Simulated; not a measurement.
# Tl3Pd3, a composed functional: a self-consistent calculation at fixed positions

Program: an electronic-structure code (development build), plane waves with its own PAW datasets. The cell is a known structure type with other elements put in, at an estimated volume. It was generated, and needn't be a real material.

## Input

Lengths are in Å, energies in eV and positions fractional. Keys for the starting density, mixing and convergence are left out.

```yaml
crystal:
  lattice:
    - [2.801753, 4.852776, 0.0]
    - [-2.801753, 4.852776, 0.0]
    - [0.0, 0.0, 4.637763]
  atoms:
    - { symbol: Tl, position: [0.5, 0.5, 0.0] }
    - { symbol: Tl, position: [0.5, 0.0, 0.0] }
    - { symbol: Tl, position: [0.0, 0.5, 0.0] }
    - { symbol: Pd, position: [0.0, 0.0, 0.0] }
    - { symbol: Pd, position: [0.3333, 0.3334, 0.5] }
    - { symbol: Pd, position: [0.6666, 0.6667, 0.5] }
kpoints:
  mp_grid: { grid: [4, 4, 4], shift: [0.0, 0.0, 0.0] }
magnetization:
  spin_polarized: false
scf:
  occupations: { method: fermi_dirac }
  lower_state_search: "off"
hamiltonian:
  pseudopotentials: { kind: paw }
  xc: { exchange: r2scan, correlation: pbe }
basis:
  ecutwfc: 500
```

## Result

- Free energy: -55324.3545 eV per cell, -9220.7258 eV per atom (its zero depends on the PAW datasets)
- Energy extrapolated to zero smearing: -55324.3149 eV per cell
- Valence electrons: 93
- k-points at the start of the run: 21
- Spin: not polarised

Electrons near each atom are the smooth valence density's integral over a sphere (radii in Å: Tl 1.40, Pd 1.40). The spheres may overlap, only waves up to 11 Å⁻¹ are summed, and the values aren't ionic charges.

| Atom | Electrons |
|---|---|
| Tl 1 | 11.57 |
| Tl 2 | 11.57 |
| Tl 3 | 11.57 |
| Pd 4 | 17.28 |
| Pd 5 | 17.27 |
| Pd 6 | 17.27 |

Long-wave Fourier components of the smooth valence density, as its integral over the cell times exp(-iG·r), in electrons:

| h k l | d, Å | Re | Im |
|---|---|---|---|
| 0 1 0 | 4.853 | -9.87 | 0.00 |
| 1 0 0 | 4.853 | -9.87 | 0.00 |
| 1 1 0 | 4.853 | -9.86 | 0.00 |
| 0 0 1 | 4.638 | 14.0 | 0.00 |
| 0 1 1 | 3.353 | 17.6 | 0.00 |
| 0 1 -1 | 3.353 | 17.6 | 0.00 |
| 1 0 1 | 3.353 | 17.6 | 0.00 |
| 1 0 -1 | 3.353 | 17.6 | 0.00 |
| 1 1 1 | 3.353 | 17.6 | 0.00 |
| 1 1 -1 | 3.353 | 17.6 | 0.00 |
| 1 -1 0 | 2.802 | 26.8 | 0.01 |
| 1 2 0 | 2.802 | 26.8 | -0.01 |
| 2 1 0 | 2.802 | 26.8 | 0.01 |
| 0 2 0 | 2.426 | 15.8 | 0.01 |

This state isn't known to be the ground state.
